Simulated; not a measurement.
# AgBr, PBEsol: a self-consistent calculation at fixed positions

Program: an electronic-structure code (development build), plane waves with its own PAW datasets. The cell is a known structure type with other elements put in, at an estimated volume. It was generated, and needn't be a real material.

## Input

Lengths are in Å, energies in eV and positions fractional. Keys for the starting density, mixing and convergence are left out.

```yaml
crystal:
  lattice:
    - [0.0, 3.016259, 3.016259]
    - [3.016259, 0.0, 3.016259]
    - [3.016259, 3.016259, 0.0]
  atoms:
    - { symbol: Ag, position: [0.0, 0.0, 0.0] }
    - { symbol: Br, position: [0.25, 0.25, 0.25] }
kpoints:
  mp_grid: { grid: [5, 5, 5], shift: [0.0, 0.0, 0.0] }
magnetization:
  spin_polarized: false
scf:
  occupations: { method: fermi_dirac }
  lower_state_search: "off"
hamiltonian:
  pseudopotentials: { kind: paw }
  xc: pbesol
basis:
  ecutwfc: 420
```

## Result

- Free energy: -10259.2155 eV per cell, -5129.6077 eV per atom (its zero depends on the PAW datasets)
- Energy extrapolated to zero smearing: -10259.2152 eV per cell
- Valence electrons: 26
- k-points at the start of the run: 10
- Spin: not polarised

Electrons near each atom are the smooth valence density's integral over a sphere (radii in Å: Ag 1.40, Br 1.40). The spheres may overlap, only waves up to 11 Å⁻¹ are summed, and the values aren't ionic charges.

| Atom | Electrons |
|---|---|
| Ag 1 | 18.05 |
| Br 2 | 6.17 |

Long-wave Fourier components of the smooth valence density, as its integral over the cell times exp(-iG·r), in electrons:

| h k l | d, Å | Re | Im |
|---|---|---|---|
| 0 0 1 | 3.483 | 13.9 | -3.59 |
| 0 1 0 | 3.483 | 13.9 | -3.59 |
| 1 0 0 | 3.483 | 13.9 | -3.59 |
| 1 1 1 | 3.483 | 13.9 | 3.59 |
| 0 1 1 | 3.016 | 9.84 | 0.00 |
| 1 0 1 | 3.016 | 9.84 | 0.00 |
| 1 1 0 | 3.016 | 9.84 | 0.00 |
| 0 1 -1 | 2.133 | 10.2 | 0.00 |
| 1 0 -1 | 2.133 | 10.2 | 0.00 |
| 1 1 2 | 2.133 | 10.2 | 0.00 |
| 1 2 1 | 2.133 | 10.2 | 0.00 |
| 1 -1 0 | 2.133 | 10.2 | 0.00 |
| 2 1 1 | 2.133 | 10.2 | 0.00 |
| 1 1 -1 | 1.819 | 7.30 | -0.38 |

This state isn't known to be the ground state.
